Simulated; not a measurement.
# Si4B, PBE: a self-consistent calculation at fixed positions

Program: an electronic-structure code (development build), plane waves with its own PAW datasets. The cell is a crystal's, with a point defect. It was generated, and needn't be a real material.

## Input

Lengths are in Å, energies in eV and positions fractional. Keys for the starting density, mixing and convergence are left out.

```yaml
crystal:
  lattice:
    - [-2.696645, -0.054689, 1.823508]
    - [0.107761, -7.055395, 0.387181]
    - [2.704584, -0.134684, 1.835558]
  atoms:
    - { symbol: Si, position: [0.158556, 0.902114, 0.142008] }
    - { symbol: Si, position: [0.670589, 0.629636, 0.635695] }
    - { symbol: Si, position: [0.823605, 0.103473, 0.888698] }
    - { symbol: Si, position: [0.378751, 0.364732, 0.383051] }
    - { symbol: B, position: [0.080224, 0.623426, 0.235604] }
kpoints:
  mp_grid: { grid: [6, 3, 6], shift: [0.0, 0.0, 0.5] }
magnetization:
  spin_polarized: false
scf:
  occupations: { method: fermi_dirac }
  lower_state_search: "off"
hamiltonian:
  pseudopotentials: { kind: paw }
  xc: pbe
basis:
  ecutwfc: 420
```

## Result

- Free energy: -2690.9754 eV per cell, -538.1951 eV per atom (its zero depends on the PAW datasets)
- Energy extrapolated to zero smearing: -2690.9417 eV per cell
- Valence electrons: 19
- k-points at the start of the run: 54
- Spin: not polarised

Electrons near each atom are the smooth valence density's integral over a sphere (radii in Å: Si 1.40, B 1.15). The spheres may overlap, only waves up to 11 Å⁻¹ are summed, and the values aren't ionic charges.

| Atom | Electrons |
|---|---|
| Si 1 | 4.09 |
| Si 2 | 4.08 |
| Si 3 | 3.88 |
| Si 4 | 3.54 |
| B 5 | 3.44 |

Long-wave Fourier components of the smooth valence density, as its integral over the cell times exp(-iG·r), in electrons:

| h k l | d, Å | Re | Im |
|---|---|---|---|
| 0 1 0 | 7.024 | -0.99 | 1.65 |
| 0 2 0 | 3.512 | 0.86 | -1.85 |
| 0 0 1 | 3.023 | 0.20 | -1.55 |
| 1 0 0 | 3.017 | 1.24 | -0.38 |
| 0 1 1 | 2.889 | 2.79 | 0.84 |
| 1 1 0 | 2.847 | 1.04 | 1.40 |
| 1 -1 0 | 2.703 | 0.29 | -0.67 |
| 1 0 -1 | 2.700 | 3.80 | 1.11 |
| 0 1 -1 | 2.676 | 0.82 | -0.65 |
| 1 -1 -1 | 2.546 | 0.08 | -0.81 |
| 1 1 -1 | 2.495 | -0.64 | 0.00 |
| 0 2 1 | 2.420 | 0.47 | -0.16 |
| 1 2 0 | 2.374 | 0.98 | -0.86 |
| 0 3 0 | 2.341 | 1.16 | 0.78 |

This state isn't known to be the ground state.
